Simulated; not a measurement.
# N3Te3La3, PBE: a self-consistent calculation at fixed positions

Program: an electronic-structure code (development build), plane waves with its own PAW datasets. The cell is a known structure type with other elements put in, at an estimated volume. It was generated, and needn't be a real material.

## Input

Lengths are in Å, energies in eV and positions fractional. Keys for the starting density, mixing and convergence are left out.

```yaml
crystal:
  lattice:
    - [7.594198, 0.0, 0.0]
    - [-3.797099, 6.57677, 0.0]
    - [0.0, 0.0, 4.240839]
  atoms:
    - { symbol: "N", position: [0.0, 0.0, 0.5] }
    - { symbol: Te, position: [0.245, 0.0, 0.0] }
    - { symbol: Te, position: [0.755, 0.755, 0.0] }
    - { symbol: Te, position: [0.0, 0.245, 0.0] }
    - { symbol: "N", position: [0.3333, 0.6667, 0.0] }
    - { symbol: "N", position: [0.6667, 0.3333, 0.0] }
    - { symbol: La, position: [0.585, 0.0, 0.5] }
    - { symbol: La, position: [0.415, 0.415, 0.5] }
    - { symbol: La, position: [0.0, 0.585, 0.5] }
kpoints:
  mp_grid: { grid: [3, 3, 4], shift: [0.0, 0.0, 0.5] }
magnetization:
  spin_polarized: false
scf:
  occupations: { method: fermi_dirac, width: 0.0322 }
  lower_state_search: "off"
hamiltonian:
  pseudopotentials: { kind: paw }
  xc: pbe
basis:
  ecutwfc: 420
```

## Result

- Free energy: -40841.5061 eV per cell, -4537.9451 eV per atom (its zero depends on the PAW datasets)
- Energy extrapolated to zero smearing: -40841.4991 eV per cell
- Valence electrons: 96
- k-points at the start of the run: 8
- Spin: not polarised

Electrons near each atom are the smooth valence density's integral over a sphere (radii in Å: N 1.02, Te 1.40, La 1.40). The spheres may overlap, only waves up to 11 Å⁻¹ are summed, and the values aren't ionic charges.

| Atom | Electrons |
|---|---|
| N 1 | 4.38 |
| Te 2 | 14.04 |
| Te 3 | 14.04 |
| Te 4 | 14.04 |
| N 5 | 4.39 |
| N 6 | 4.39 |
| La 7 | 8.12 |
| La 8 | 8.11 |
| La 9 | 8.12 |

Long-wave Fourier components of the smooth valence density, as its integral over the cell times exp(-iG·r), in electrons:

| h k l | d, Å | Re | Im |
|---|---|---|---|
| 1 0 0 | 6.577 | 8.75 | 0.00 |
| 0 1 0 | 6.577 | 8.75 | 0.00 |
| 1 -1 0 | 6.577 | 8.75 | 0.00 |
| 0 0 1 | 4.241 | 21.2 | 0.00 |
| 1 1 0 | 3.797 | -5.50 | -11.2 |
| 2 -1 0 | 3.797 | -5.50 | 11.2 |
| 1 -2 0 | 3.797 | -5.50 | -11.2 |
| 0 1 1 | 3.564 | 7.24 | 0.00 |
| 0 1 -1 | 3.564 | 7.24 | 0.00 |
| 1 0 1 | 3.564 | 7.24 | 0.00 |
| 1 0 -1 | 3.564 | 7.24 | 0.00 |
| 1 -1 1 | 3.564 | 7.24 | 0.00 |
| 1 -1 -1 | 3.564 | 7.24 | 0.00 |
| 2 0 0 | 3.288 | -1.18 | 0.00 |

This state isn't known to be the ground state.
